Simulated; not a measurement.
# RbHgN3O5, PBE: a self-consistent calculation at fixed positions

Program: an electronic-structure code (development build), plane waves with its own PAW datasets. The cell is a crystal's, with a point defect. It was generated, and needn't be a real material.

## Input

Lengths are in Å, energies in eV and positions fractional. Keys for the starting density, mixing and convergence are left out.

```yaml
crystal:
  lattice:
    - [5.55976, -0.0153, -0.004317]
    - [-0.0153, 5.558648, -0.001985]
    - [-0.004317, -0.001985, 5.548831]
  atoms:
    - { symbol: Rb, position: [0.002321, 0.997165, 0.989988] }
    - { symbol: Hg, position: [0.488952, 0.504421, 0.50639] }
    - { symbol: "N", position: [0.997209, 0.490689, 0.511713] }
    - { symbol: "N", position: [0.496818, 0.99728, 0.486532] }
    - { symbol: "N", position: [0.502456, 0.499347, 0.997918] }
    - { symbol: O, position: [0.992786, 0.224491, 0.493402] }
    - { symbol: O, position: [0.495343, 0.997622, 0.238638] }
    - { symbol: O, position: [0.498383, 0.001388, 0.762145] }
    - { symbol: O, position: [0.244104, 0.487619, 0.999831] }
    - { symbol: O, position: [0.755049, 0.496916, 0.010334] }
kpoints:
  mp_grid: { grid: [3, 3, 3], shift: [0.5, 0.5, 0.5] }
magnetization:
  spin_polarized: false
scf:
  occupations: { method: fermi_dirac }
  lower_state_search: "off"
hamiltonian:
  pseudopotentials: { kind: paw }
  xc: pbe
basis:
  ecutwfc: 420
```

## Result

- Free energy: -21049.7744 eV per cell, -2104.9774 eV per atom (its zero depends on the PAW datasets)
- Energy extrapolated to zero smearing: -21049.5268 eV per cell
- Valence electrons: 74
- k-points at the start of the run: 14
- Spin: not polarised

Electrons near each atom are the smooth valence density's integral over a sphere (radii in Å: Rb 1.40, Hg 1.40, N 1.02, O 0.95). The spheres may overlap, only waves up to 11 Å⁻¹ are summed, and the values aren't ionic charges.

| Atom | Electrons |
|---|---|
| Rb 1 | 7.44 |
| Hg 2 | 18.41 |
| N 3 | 4.47 |
| N 4 | 4.90 |
| N 5 | 4.96 |
| O 6 | 5.49 |
| O 7 | 5.58 |
| O 8 | 5.40 |
| O 9 | 5.48 |
| O 10 | 5.52 |

Long-wave Fourier components of the smooth valence density, as its integral over the cell times exp(-iG·r), in electrons:

| h k l | d, Å | Re | Im |
|---|---|---|---|
| 1 0 0 | 5.560 | -19.5 | -1.20 |
| 0 1 0 | 5.559 | -13.8 | -5.50 |
| 0 0 1 | 5.549 | -8.45 | 0.63 |
| 1 -1 0 | 3.942 | 7.20 | 6.17 |
| 1 0 -1 | 3.930 | 11.0 | 0.75 |
| 0 1 -1 | 3.929 | 7.05 | 4.81 |
| 0 1 1 | 3.926 | 6.84 | 3.67 |
| 1 0 1 | 3.924 | 11.5 | 0.76 |
| 1 1 0 | 3.920 | 7.10 | -4.97 |
| 1 -1 -1 | 3.214 | 0.11 | -6.91 |
| 1 -1 1 | 3.213 | -0.16 | -5.18 |
| 1 1 -1 | 3.204 | -0.33 | 3.31 |
| 1 1 1 | 3.199 | -1.70 | 4.96 |
| 2 0 0 | 2.780 | 27.9 | 2.29 |

This state isn't known to be the ground state.
